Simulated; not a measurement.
# Ag2In2Ca, a composed functional: a self-consistent calculation at fixed positions

Program: an electronic-structure code (development build), plane waves with its own PAW datasets. The cell is a known structure type with other elements put in, at an estimated volume. It was generated, and needn't be a real material.

## Input

Lengths are in Å, energies in eV and positions fractional. Keys for the starting density, mixing and convergence are left out.

```yaml
crystal:
  lattice:
    - [0.0, 4.538492, 0.0]
    - [4.538492, 0.0, 0.0]
    - [2.269246, 2.269246, -5.728143]
  atoms:
    - { symbol: Ag, position: [0.75, 0.25, 0.5] }
    - { symbol: Ag, position: [0.25, 0.75, 0.5] }
    - { symbol: In, position: [0.389, 0.389, 0.222] }
    - { symbol: In, position: [0.611, 0.611, 0.778] }
    - { symbol: Ca, position: [0.0, 0.0, 0.0] }
kpoints:
  mp_grid: { grid: [4, 4, 3], shift: [0.0, 0.0, 0.0] }
magnetization:
  spin_polarized: false
scf:
  occupations: { method: gaussian, width: 0.0215 }
  lower_state_search: "off"
hamiltonian:
  pseudopotentials: { kind: paw }
  xc: { exchange: r2scan, correlation: pbe }
basis:
  ecutwfc: 500
```

## Result

- Free energy: -28252.6497 eV per cell, -5650.5299 eV per atom (its zero depends on the PAW datasets)
- Energy extrapolated to zero smearing: -28252.6496 eV per cell
- Valence electrons: 74
- k-points at the start of the run: 17
- Spin: not polarised

Electrons near each atom are the smooth valence density's integral over a sphere (radii in Å: Ag 1.40, In 1.40, Ca 1.40). The spheres may overlap, only waves up to 11 Å⁻¹ are summed, and the values aren't ionic charges.

| Atom | Electrons |
|---|---|
| Ag 1 | 18.11 |
| Ag 2 | 18.11 |
| In 3 | 11.64 |
| In 4 | 11.64 |
| Ca 5 | 8.31 |

Long-wave Fourier components of the smooth valence density, as its integral over the cell times exp(-iG·r), in electrons:

| h k l | d, Å | Re | Im |
|---|---|---|---|
| 0 0 1 | 5.728 | -21.7 | 0.00 |
| 0 1 0 | 4.220 | -7.75 | 0.00 |
| 0 1 1 | 4.220 | -7.78 | 0.00 |
| 1 0 0 | 4.220 | -7.75 | 0.00 |
| 1 0 1 | 4.220 | -7.78 | 0.00 |
| 1 1 1 | 3.209 | -4.68 | 0.00 |
| 1 -1 0 | 3.209 | -4.72 | 0.00 |
| 0 1 2 | 2.922 | 12.7 | 0.00 |
| 0 1 -1 | 2.922 | 12.7 | 0.00 |
| 1 0 2 | 2.922 | 12.7 | 0.00 |
| 1 0 -1 | 2.922 | 12.7 | 0.00 |
| 0 0 2 | 2.864 | 16.2 | 0.00 |
| 1 1 0 | 2.800 | 31.6 | 0.00 |
| 1 1 2 | 2.800 | 31.6 | 0.00 |

This state isn't known to be the ground state.
